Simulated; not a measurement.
# Fe2Si4Y4, r2SCAN: a self-consistent calculation at fixed positions

Program: an electronic-structure code (development build), plane waves with its own PAW datasets. The cell is a known structure type with other elements put in, at an estimated volume. It was generated, and needn't be a real material.

## Input

Lengths are in Å, energies in eV and positions fractional. Keys for the starting density, mixing and convergence are left out.

```yaml
crystal:
  lattice:
    - [0.0, 4.141119, 0.0]
    - [5.227837, -2.070559, 0.0]
    - [-0.483736, 2.070559, -8.7194]
  atoms:
    - { symbol: Fe, position: [0.2715, 0.9142, 0.3712] }
    - { symbol: Fe, position: [0.7285, 0.0858, 0.6288] }
    - { symbol: Si, position: [0.3537, 0.2705, 0.5631] }
    - { symbol: Si, position: [0.6463, 0.7295, 0.4369] }
    - { symbol: Si, position: [0.4951, 0.867, 0.8768] }
    - { symbol: Si, position: [0.5049, 0.133, 0.1232] }
    - { symbol: "Y", position: [0.99902, 0.67164, 0.6736] }
    - { symbol: "Y", position: [0.00098, 0.32836, 0.3264] }
    - { symbol: "Y", position: [0.18866, 0.26872, 0.8914] }
    - { symbol: "Y", position: [0.81134, 0.73128, 0.1086] }
kpoints:
  mp_grid: { grid: [5, 4, 2], shift: [0.5, 0.0, 0.0] }
magnetization:
  spin_polarized: false
scf:
  occupations: { method: fermi_dirac }
  lower_state_search: "off"
hamiltonian:
  pseudopotentials: { kind: paw }
  xc: r2scan
basis:
  ecutwfc: 500
```

## Result

- Free energy: -26973.2636 eV per cell, -2697.3264 eV per atom (its zero depends on the PAW datasets)
- Energy extrapolated to zero smearing: -26973.1577 eV per cell
- Valence electrons: 92
- k-points at the start of the run: 22
- Spin: not polarised

Electrons near each atom are the smooth valence density's integral over a sphere (radii in Å: Fe 1.40, Si 1.40, Y 1.40). The spheres may overlap, only waves up to 11 Å⁻¹ are summed, and the values aren't ionic charges.

| Atom | Electrons |
|---|---|
| Fe 1 | 15.91 |
| Fe 2 | 15.91 |
| Si 3 | 3.62 |
| Si 4 | 3.62 |
| Si 5 | 3.52 |
| Si 6 | 3.52 |
| Y 7 | 8.96 |
| Y 8 | 8.96 |
| Y 9 | 8.92 |
| Y 10 | 8.92 |

Long-wave Fourier components of the smooth valence density, as its integral over the cell times exp(-iG·r), in electrons:

| h k l | d, Å | Re | Im |
|---|---|---|---|
| 0 0 1 | 8.719 | -16.4 | 0.00 |
| 0 1 0 | 5.220 | 17.7 | 0.00 |
| 0 1 -1 | 4.592 | -18.6 | 0.00 |
| 0 1 1 | 4.373 | -4.24 | 0.00 |
| 0 0 2 | 4.360 | -3.62 | 0.00 |
| 1 0 0 | 3.775 | 8.89 | 0.00 |
| 1 -1 1 | 3.775 | 8.89 | 0.00 |
| 1 0 1 | 3.743 | -10.1 | 0.00 |
| 1 -1 0 | 3.743 | -10.1 | 0.00 |
| 0 1 -2 | 3.441 | -1.60 | 0.00 |
| 0 1 2 | 3.259 | 4.60 | 0.00 |
| 1 0 -1 | 3.240 | 9.56 | 0.00 |
| 1 -1 2 | 3.240 | 9.55 | 0.00 |
| 1 0 2 | 3.180 | 25.9 | 0.00 |

This state isn't known to be the ground state.
